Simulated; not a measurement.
# Bi2GdIO4, LDA +U: a self-consistent calculation at fixed positions

Program: an electronic-structure code (development build), plane waves with its own PAW datasets. The cell is a known structure type with other elements put in, at an estimated volume. It was generated, and needn't be a real material.

## Input

Lengths are in Å, energies in eV and positions fractional. Keys for the starting density, mixing and convergence are left out.

```yaml
crystal:
  lattice:
    - [3.88001, 0.0, 0.0]
    - [0.0, 3.88001, 0.0]
    - [0.0, 0.0, 9.455064]
  atoms:
    - { symbol: Bi, position: [0.5, 0.5, 0.7392] }
    - { symbol: Bi, position: [0.5, 0.5, 0.2608] }
    - { symbol: Gd, position: [0.0, 0.0, 0.0] }
    - { symbol: I, position: [0.0, 0.0, 0.5] }
    - { symbol: O, position: [0.5, 0.0, 0.854] }
    - { symbol: O, position: [0.0, 0.5, 0.854] }
    - { symbol: O, position: [0.5, 0.0, 0.146] }
    - { symbol: O, position: [0.0, 0.5, 0.146] }
kpoints:
  mp_grid: { grid: [5, 5, 2], shift: [0.5, 0.5, 0.0] }
magnetization:
  spin_polarized: true
scf:
  occupations: { method: fermi_dirac }
hamiltonian:
  pseudopotentials: { kind: paw }
  xc: lda
  hubbard:
    projectors: all-electron-ortho-atomic
    sites:
      - { species: Gd, l: f, u_eff: 3.35 }
      - { species: O, l: p, u_eff: 0.0 }
    v: [{ species: [Gd, O], l: [f, p], v: 0.21, r_cut: 2.857 }]
basis:
  ecutwfc: 420
```

## Result

- Free energy: -42880.9437 eV per cell, -5360.1180 eV per atom (its zero depends on the PAW datasets)
- Energy extrapolated to zero smearing: -42880.9437 eV per cell
- Valence electrons: 89
- k-points at the start of the run: 26 (the crystal's symmetry wasn't imposed)
- Spin: collinear
- Total spin moment of the cell: about 7.0 μB

Electrons near each atom are the smooth valence density's integral over a sphere (radii in Å: Bi 1.40, Gd 1.40, I 1.40, O 0.95). The spheres may overlap, only waves up to 11 Å⁻¹ are summed, and the values aren't ionic charges. The spin moments are the program's own, from other spheres that don't overlap.

| Atom | Electrons | Spin moment, μB |
|---|---|---|
| Bi 1 | 12.79 | 0.00 |
| Bi 2 | 12.79 | 0.00 |
| Gd 3 | 15.81 | 6.85 |
| I 4 | 15.12 | 0.00 |
| O 5 | 5.68 | 0.00 |
| O 6 | 5.68 | 0.00 |
| O 7 | 5.68 | 0.00 |
| O 8 | 5.68 | 0.00 |

Long-wave Fourier components of the smooth valence density, as its integral over the cell times exp(-iG·r), in electrons:

| h k l | d, Å | Re | Im |
|---|---|---|---|
| 0 0 1 | 9.455 | 13.1 | 0.00 |
| 0 0 2 | 4.728 | -0.17 | 0.00 |
| 0 1 0 | 3.880 | 5.28 | 0.00 |
| 1 0 0 | 3.880 | 5.28 | 0.00 |
| 0 1 1 | 3.590 | 1.72 | 0.00 |
| 0 1 -1 | 3.590 | 1.72 | 0.00 |
| 1 0 1 | 3.590 | 1.72 | 0.00 |
| 1 0 -1 | 3.590 | 1.72 | 0.00 |
| 0 0 3 | 3.152 | -13.5 | 0.00 |
| 0 1 2 | 2.999 | 36.1 | 0.00 |
| 0 1 -2 | 2.999 | 36.1 | 0.00 |
| 1 0 2 | 2.999 | 36.1 | 0.00 |
| 1 0 -2 | 2.999 | 36.1 | 0.00 |
| 1 1 0 | 2.744 | 16.2 | 0.00 |

This state isn't known to be the ground state.
